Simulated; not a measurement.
# O, a composed functional: a self-consistent calculation at fixed positions

Program: an electronic-structure code (development build), plane waves with its own PAW datasets. The system is an isolated atom, molecule or cluster in a periodic box.

## Input

Lengths are in Å, energies in eV and positions fractional. Keys for the starting density, mixing and convergence are left out.

```yaml
crystal:
  lattice:
    - [11.214648, 0.0, 0.0]
    - [0.0, 11.221533, 0.0]
    - [0.0, 0.0, 11.277472]
  atoms:
    - { symbol: O, position: [0.5, 0.5, 0.5], spin: 2.0 }
kpoints:
  mp_grid: { grid: [1, 1, 1], shift: [0, 0, 0] }
magnetization:
  spin_polarized: true
scf:
  occupations: { method: fermi_dirac }
hamiltonian:
  pseudopotentials: { kind: paw }
  xc:
    exchange: pbe
    correlation: pbe
    exx: { coeff: 0.474, omega: 0.276 }
basis:
  ecutwfc: 420
```

## Result

- Free energy: -562.0504 eV per cell, -562.0504 eV per atom (its zero depends on the PAW datasets)
- Energy extrapolated to zero smearing: -562.0504 eV per cell
- Valence electrons: 6
- k-points at the start of the run: 1
- Spin: collinear
- Total spin moment of the cell: about 2.0 μB

Electrons near each atom are the smooth valence density's integral over a sphere (radii in Å: O 0.95). The spheres may overlap, only waves up to 11 Å⁻¹ are summed, and the values aren't ionic charges. The spin moments are the program's own, from other spheres that don't overlap.

| Atom | Electrons | Spin moment, μB |
|---|---|---|
| O 1 | 5.05 | 2.00 |

Long-wave Fourier components of the smooth valence density, as its integral over the cell times exp(-iG·r), in electrons:

| h k l | d, Å | Re | Im |
|---|---|---|---|
| 0 0 1 | 11.277 | -5.85 | 0.00 |
| 0 1 0 | 11.222 | -5.81 | 0.00 |
| 1 0 0 | 11.215 | -5.85 | 0.00 |
| 0 1 1 | 7.955 | 5.67 | 0.00 |
| 0 1 -1 | 7.955 | 5.67 | 0.00 |
| 1 0 1 | 7.952 | 5.71 | 0.00 |
| 1 0 -1 | 7.952 | 5.71 | 0.00 |
| 1 1 0 | 7.932 | 5.67 | 0.00 |
| 1 -1 0 | 7.932 | 5.67 | 0.00 |
| 1 1 1 | 6.488 | -5.54 | 0.00 |
| 1 1 -1 | 6.488 | -5.54 | 0.00 |
| 1 -1 1 | 6.488 | -5.54 | 0.00 |
| 1 -1 -1 | 6.488 | -5.54 | 0.00 |
| 0 0 2 | 5.639 | 5.44 | 0.00 |

This state isn't known to be the ground state.
